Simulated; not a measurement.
# Zn4Ce4, PBE +U: a self-consistent calculation at fixed positions

Program: an electronic-structure code (development build), plane waves with its own PAW datasets. The cell is strained, with displaced atoms. It was generated, and needn't be a real material.

## Input

Lengths are in Å, energies in eV and positions fractional. Keys for the starting density, mixing and convergence are left out.

```yaml
crystal:
  lattice:
    - [3.707316, 3.699179, -3.769161]
    - [-3.774455, 3.665296, 3.66814]
    - [3.729866, -0.08408, 3.707631]
  atoms:
    - { symbol: Zn, position: [0.251029, 0.269887, 0.554052] }
    - { symbol: Zn, position: [0.720629, 0.732221, 0.491553] }
    - { symbol: Zn, position: [0.523739, 0.001857, 0.970373] }
    - { symbol: Zn, position: [0.991375, 0.519752, 0.033088] }
    - { symbol: Ce, position: [0.016125, 0.965571, 0.993443] }
    - { symbol: Ce, position: [0.465061, 0.460056, 0.986243] }
    - { symbol: Ce, position: [0.763275, 0.274205, 0.52603] }
    - { symbol: Ce, position: [0.229306, 0.733027, 0.544791] }
  symmetry: { detect: false, time_reversal: true }
kpoints:
  mp_grid: { grid: [3, 3, 4], shift: [0.0, 0.5, 0.5] }
magnetization:
  spin_polarized: true
scf:
  occupations: { method: fermi_dirac }
  lower_state_search: "off"
hamiltonian:
  pseudopotentials: { kind: paw }
  xc: pbe
  hubbard:
    projectors: all-electron-ortho-atomic
    sites: [{ species: Ce, l: f, u_eff: 7.31 }]
basis:
  ecutwfc: 420
```

## Result

- Free energy: -39576.7687 eV per cell, -4947.0961 eV per atom (its zero depends on the PAW datasets)
- Energy extrapolated to zero smearing: -39576.6574 eV per cell
- Valence electrons: 96
- k-points at the start of the run: 18
- Spin: collinear
- Total spin moment of the cell: about 5.0 μB

Electrons near each atom are the smooth valence density's integral over a sphere (radii in Å: Zn 1.40, Ce 1.40). The spheres may overlap, only waves up to 11 Å⁻¹ are summed, and the values aren't ionic charges. The spin moments are the program's own, from other spheres that don't overlap.

| Atom | Electrons | Spin moment, μB |
|---|---|---|
| Zn 1 | 11.31 | 0.01 |
| Zn 2 | 11.15 | 0.01 |
| Zn 3 | 11.19 | 0.01 |
| Zn 4 | 11.28 | 0.01 |
| Ce 5 | 9.35 | 1.04 |
| Ce 6 | 9.40 | 1.03 |
| Ce 7 | 9.34 | 1.06 |
| Ce 8 | 9.40 | 1.08 |

Long-wave Fourier components of the smooth valence density, as its integral over the cell times exp(-iG·r), in electrons:

| h k l | d, Å | Re | Im |
|---|---|---|---|
| 1 0 0 | 6.056 | 0.18 | -0.89 |
| 0 1 0 | 6.018 | -4.80 | 1.00 |
| 1 -1 0 | 5.274 | -0.25 | -2.13 |
| 0 0 1 | 5.257 | 0.63 | 7.59 |
| 0 1 -1 | 4.019 | 0.81 | -2.35 |
| 1 0 -1 | 4.016 | -3.90 | 2.87 |
| 1 0 1 | 3.925 | 5.13 | -4.39 |
| 0 1 1 | 3.902 | 7.32 | 3.18 |
| 1 -1 1 | 3.735 | -12.9 | -2.85 |
| 1 -1 -1 | 3.712 | -11.6 | -4.55 |
| 1 1 0 | 3.681 | -13.4 | 4.18 |
| 2 -1 0 | 3.181 | -2.53 | -7.69 |
| 1 -2 0 | 3.165 | -1.83 | 2.40 |
| 1 1 -1 | 3.062 | 0.44 | 5.74 |

This state isn't known to be the ground state. An open f shell has many self-consistent states, and a run often ends in a higher one.
